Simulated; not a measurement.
# Fe2O2Cl2, PBE +U: a self-consistent calculation at fixed positions

Program: an electronic-structure code (development build), plane waves with its own PAW datasets. The cell is a known structure type with other elements put in, then strained and with its atoms displaced. It was generated, and needn't be a real material.

## Input

Lengths are in Å, energies in eV and positions fractional. Keys for the starting density, mixing and convergence are left out.

```yaml
crystal:
  lattice:
    - [3.565965, -0.007623, -0.003539]
    - [-0.007623, 3.561371, 0.009629]
    - [-0.005973, 0.016254, 5.987931]
  atoms:
    - { symbol: Fe, position: [0.99399, 0.501671, 0.174874] }
    - { symbol: Fe, position: [0.506246, 0.997402, 0.813834] }
    - { symbol: O, position: [0.002899, 0.997482, 0.001437] }
    - { symbol: O, position: [0.500436, 0.509052, 0.994874] }
    - { symbol: Cl, position: [0.980558, 0.490959, 0.645484] }
    - { symbol: Cl, position: [0.50788, 0.99509, 0.351689] }
kpoints:
  mp_grid: { grid: [5, 5, 3], shift: [0.0, 0.5, 0.0] }
magnetization:
  spin_polarized: true
scf:
  occupations: { method: fermi_dirac }
hamiltonian:
  pseudopotentials: { kind: paw }
  xc: pbe
  hubbard:
    projectors: all-electron-ortho-atomic
    sites: [{ species: Fe, l: d, u: 4.12, j: 0.72 }]
basis:
  ecutwfc: 420
```

## Result

- Free energy: -12250.4131 eV per cell, -2041.7355 eV per atom (its zero depends on the PAW datasets)
- Energy extrapolated to zero smearing: -12250.4103 eV per cell
- Valence electrons: 58
- k-points at the start of the run: 38
- Spin: collinear
- Total spin moment of the cell: about 0.0 μB

Electrons near each atom are the smooth valence density's integral over a sphere (radii in Å: Fe 1.40, O 0.95, Cl 1.28). The spheres may overlap, only waves up to 11 Å⁻¹ are summed, and the values aren't ionic charges. The spin moments are the program's own, from other spheres that don't overlap.

| Atom | Electrons | Spin moment, μB |
|---|---|---|
| Fe 1 | 15.23 | -3.76 |
| Fe 2 | 15.18 | 3.75 |
| O 3 | 5.67 | 0.01 |
| O 4 | 5.67 | 0.00 |
| Cl 5 | 6.28 | 0.07 |
| Cl 6 | 6.27 | -0.07 |

Long-wave Fourier components of the smooth valence density, as its integral over the cell times exp(-iG·r), in electrons:

| h k l | d, Å | Re | Im |
|---|---|---|---|
| 0 0 1 | 5.988 | 16.2 | 0.50 |
| 1 0 0 | 3.566 | -0.04 | 1.61 |
| 0 1 0 | 3.561 | 0.02 | 0.57 |
| 0 1 1 | 3.068 | -0.48 | 15.0 |
| 1 0 -1 | 3.067 | 0.93 | 14.8 |
| 1 0 1 | 3.061 | 0.45 | -14.9 |
| 0 1 -1 | 3.054 | -0.85 | -13.9 |
| 0 0 2 | 2.994 | -7.17 | -0.84 |
| 1 -1 0 | 2.525 | -17.4 | 0.19 |
| 1 1 0 | 2.514 | -17.3 | -0.69 |
| 1 -1 -1 | 2.331 | 2.56 | 0.24 |
| 1 -1 1 | 2.322 | 1.22 | -0.13 |
| 1 1 1 | 2.320 | 1.75 | -0.20 |
| 1 1 -1 | 2.316 | 1.93 | 0.11 |

This state isn't known to be the ground state.
